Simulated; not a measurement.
# Hg2In4S8, PBEsol: a self-consistent calculation at fixed positions

Program: an electronic-structure code (development build), plane waves with its own PAW datasets. The cell is strained, with displaced atoms. It was generated, and needn't be a real material.

## Input

Lengths are in Å, energies in eV and positions fractional. Keys for the starting density, mixing and convergence are left out.

```yaml
crystal:
  lattice:
    - [0.039939, 5.400329, 5.463029]
    - [5.631253, -0.029579, 5.532548]
    - [5.533338, 5.371932, 0.068336]
  atoms:
    - { symbol: Hg, position: [0.035065, 0.929664, 0.0403] }
    - { symbol: Hg, position: [0.255082, 0.260713, 0.238427] }
    - { symbol: In, position: [0.57803, 0.600002, 0.652938] }
    - { symbol: In, position: [0.105781, 0.655638, 0.633478] }
    - { symbol: In, position: [0.614226, 0.619248, 0.130964] }
    - { symbol: In, position: [0.613901, 0.124002, 0.621816] }
    - { symbol: S, position: [0.385291, 0.421082, 0.410996] }
    - { symbol: S, position: [0.434506, 0.846803, 0.864357] }
    - { symbol: S, position: [0.380723, 0.428193, 0.809675] }
    - { symbol: S, position: [0.879746, 0.397681, 0.863003] }
    - { symbol: S, position: [0.892046, 0.326925, 0.380096] }
    - { symbol: S, position: [0.850214, 0.866566, 0.855828] }
    - { symbol: S, position: [0.361074, 0.865626, 0.396789] }
    - { symbol: S, position: [0.83715, 0.872005, 0.440944] }
kpoints:
  mp_grid: { grid: [3, 3, 3], shift: [0.5, 0.0, 0.5] }
magnetization:
  spin_polarized: false
scf:
  occupations: { method: fermi_dirac }
  lower_state_search: "off"
hamiltonian:
  pseudopotentials: { kind: paw }
  xc: pbesol
basis:
  ecutwfc: 420
```

## Result

- Free energy: -56519.6494 eV per cell, -4037.1178 eV per atom (its zero depends on the PAW datasets)
- Energy extrapolated to zero smearing: -56519.6475 eV per cell
- Valence electrons: 140
- k-points at the start of the run: 14
- Spin: not polarised

Electrons near each atom are the smooth valence density's integral over a sphere (radii in Å: Hg 1.40, In 1.40, S 1.32). The spheres may overlap, only waves up to 11 Å⁻¹ are summed, and the values aren't ionic charges.

| Atom | Electrons |
|---|---|
| Hg 1 | 18.47 |
| Hg 2 | 18.60 |
| In 3 | 11.76 |
| In 4 | 11.64 |
| In 5 | 11.50 |
| In 6 | 11.57 |
| S 7 | 5.40 |
| S 8 | 5.40 |
| S 9 | 5.71 |
| S 10 | 5.19 |
| S 11 | 5.34 |
| S 12 | 5.34 |
| S 13 | 5.33 |
| S 14 | 5.35 |

Long-wave Fourier components of the smooth valence density, as the integral over the cell of the density times exp(-iG·r), in electrons:

| h k l | d, Å | Re | Im |
|---|---|---|---|
| 0 1 0 | 6.396 | -2.94 | 8.61 |
| 1 1 1 | 6.350 | -5.25 | -1.71 |
| 1 0 0 | 6.291 | -3.07 | -6.06 |
| 0 0 1 | 6.247 | -0.93 | 0.07 |
| 0 1 1 | 5.561 | -6.43 | 2.76 |
| 1 1 0 | 5.462 | 6.43 | 5.74 |
| 1 0 1 | 5.401 | -1.76 | -7.96 |
| 1 2 1 | 3.946 | 30.0 | 0.20 |
| 1 -1 0 | 3.895 | 27.3 | -4.41 |
| 1 1 2 | 3.854 | 31.1 | -4.06 |
| 1 0 -1 | 3.849 | 29.8 | 3.30 |
| 0 1 -1 | 3.841 | 26.5 | 10.7 |
| 2 1 1 | 3.840 | 31.8 | -4.46 |
| 0 2 1 | 3.372 | 22.1 | 30.1 |

This state isn't known to be the ground state.
